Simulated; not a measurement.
# GeLiAl, r2SCAN: a self-consistent calculation at fixed positions

Program: an electronic-structure code (development build), plane waves with its own PAW datasets. The cell matches entry 2014790 of the Crystallography Open Database, at 0.996 times its volume per atom.

## Input

Lengths are in Å, energies in eV and positions fractional. Keys for the starting density, mixing and convergence are left out.

```yaml
crystal:
  lattice:
    - [0.0, 2.985603, 2.985603]
    - [2.985603, 0.0, 2.985603]
    - [2.985603, 2.985603, 0.0]
  atoms:
    - { symbol: Ge, position: [0.5, 0.5, 0.5] }
    - { symbol: Li, position: [0.75, 0.75, 0.75] }
    - { symbol: Al, position: [0.25, 0.25, 0.25] }
kpoints:
  mp_grid: { grid: [5, 5, 5], shift: [0.0, 0.0, 0.0] }
magnetization:
  spin_polarized: false
scf:
  occupations: { method: fermi_dirac }
  lower_state_search: "off"
hamiltonian:
  pseudopotentials: { kind: paw }
  xc: r2scan
basis:
  ecutwfc: 500
```

## Result

- Free energy: -5049.4778 eV per cell, -1683.1593 eV per atom (its zero depends on the PAW datasets)
- Energy extrapolated to zero smearing: -5049.4761 eV per cell
- Valence electrons: 20
- k-points at the start of the run: 10
- Spin: not polarised

Electrons near each atom are the smooth valence density's integral over a sphere (radii in Å: Ge 1.40, Li 1.40, Al 1.40). The spheres may overlap, only waves up to 11 Å⁻¹ are summed, and the values aren't ionic charges.

| Atom | Electrons |
|---|---|
| Ge 1 | 13.30 |
| Li 2 | 2.92 |
| Al 3 | 2.08 |

Long-wave Fourier components of the smooth valence density, as its integral over the cell times exp(-iG·r), in electrons:

| h k l | d, Å | Re | Im |
|---|---|---|---|
| 1 1 1 | 3.447 | -10.5 | -1.20 |
| 0 1 0 | 3.447 | -10.5 | 1.20 |
| 1 0 0 | 3.447 | -10.5 | 1.20 |
| 0 0 1 | 3.447 | -10.5 | 1.20 |
| 0 1 1 | 2.986 | 7.42 | 0.00 |
| 1 0 1 | 2.986 | 7.42 | 0.00 |
| 1 1 0 | 2.986 | 7.42 | 0.00 |
| 1 1 2 | 2.111 | 8.98 | 0.00 |
| 1 2 1 | 2.111 | 8.98 | 0.00 |
| 1 -1 0 | 2.111 | 8.98 | 0.00 |
| 2 1 1 | 2.111 | 8.98 | 0.00 |
| 0 1 -1 | 2.111 | 8.98 | 0.00 |
| 1 0 -1 | 2.111 | 8.98 | 0.00 |
| 1 2 2 | 1.800 | -6.55 | 1.59 |

This state isn't known to be the ground state.
